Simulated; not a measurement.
# LuO6RuBa2, PBE +U: a self-consistent calculation at fixed positions

Program: an electronic-structure code (development build), plane waves with its own PAW datasets. The cell is a slab in vacuum. It was generated, and needn't be a real material.

## Input

Lengths are in Å, energies in eV and positions fractional. Keys for the starting density, mixing and convergence are left out.

```yaml
crystal:
  lattice:
    - [6.008543, 0.0, 0.0]
    - [3.045406, -5.206146, 0.0]
    - [0.0, 0.0, 20.66241495]
  atoms:
    - { symbol: Lu, position: [0.190683, 0.20205, 0.51607798] }
    - { symbol: O, position: [0.503527, 0.03821, 0.58862505] }
    - { symbol: O, position: [0.021671, 0.577123, 0.58572703] }
    - { symbol: O, position: [0.829099, 0.378335, 0.46062107] }
    - { symbol: O, position: [0.372159, 0.879401, 0.45562364] }
    - { symbol: O, position: [0.381761, 0.390457, 0.45515392] }
    - { symbol: O, position: [0.044374, 0.008603, 0.57588307] }
    - { symbol: Ru, position: [0.552316, 0.507658, 0.41137495] }
    - { symbol: Ba, position: [0.487888, 0.564301, 0.58384507] }
    - { symbol: Ba, position: [0.845001, 0.907725, 0.44741247] }
kpoints:
  mp_grid: { grid: [4, 4, 1], shift: [0.0, 0.0, 0.0] }
magnetization:
  spin_polarized: true
scf:
  occupations: { method: fermi_dirac }
hamiltonian:
  pseudopotentials: { kind: paw }
  xc: pbe
  hubbard:
    projectors: all-electron-ortho-atomic
    sites: [{ species: Ru, l: d, u_eff: 0.91 }]
efield:
  axis: 3
  dipole_correction: true
  amplitude: -0.261
basis:
  ecutwfc: 420
```

## Result

- Free energy: -35913.2271 eV per cell, -3591.3227 eV per atom (its zero depends on the PAW datasets)
- Energy extrapolated to zero smearing: -35913.1610 eV per cell
- Valence electrons: 97
- k-points at the start of the run: 10
- Spin: collinear
- Total spin moment of the cell: about 4.7 μB

Electrons near each atom are the smooth valence density's integral over a sphere (radii in Å: Lu 1.40, O 0.95, Ru 1.40, Ba 1.40). The spheres may overlap, only waves up to 11 Å⁻¹ are summed, and the values aren't ionic charges. The spin moments are the program's own, from other spheres that don't overlap.

| Atom | Electrons | Spin moment, μB |
|---|---|---|
| Lu 1 | 23.19 | 0.03 |
| O 2 | 5.41 | 0.62 |
| O 3 | 5.35 | 0.77 |
| O 4 | 5.76 | 0.17 |
| O 5 | 5.60 | 0.20 |
| O 6 | 5.73 | 0.18 |
| O 7 | 5.46 | 0.47 |
| Ru 8 | 15.84 | 1.09 |
| Ba 9 | 7.32 | 0.00 |
| Ba 10 | 7.32 | 0.01 |

Eigenvalues of the Hubbard occupation matrices (spin up; spin down):

- Ru 8 4d: 0.45 0.83 0.96 0.98 0.99; 0.32 0.34 0.41 0.41 0.93

Long-wave Fourier components of the smooth valence density, as its integral over the cell times exp(-iG·r), in electrons:

| h k l | d, Å | Re | Im |
|---|---|---|---|
| 0 0 1 | 20.662 | -88.4 | 0.27 |
| 0 0 2 | 10.331 | 65.7 | -0.01 |
| 0 0 3 | 6.888 | -36.4 | -1.09 |
| 1 1 0 | 5.222 | -0.69 | -16.4 |
| 0 1 0 | 5.206 | -5.20 | -16.4 |
| 1 0 0 | 5.186 | -7.48 | -15.9 |
| 0 0 4 | 5.166 | 9.46 | 2.94 |
| 1 1 1 | 5.063 | 1.45 | 7.42 |
| 1 1 -1 | 5.063 | 3.66 | 24.4 |
| 0 1 1 | 5.048 | 4.07 | 23.6 |
| 0 1 -1 | 5.048 | 2.62 | 9.98 |
| 1 0 1 | 5.030 | 11.4 | 23.2 |
| 1 0 -1 | 5.030 | -1.03 | 9.23 |
| 1 1 2 | 4.660 | -5.92 | -0.18 |

This state isn't known to be the ground state.
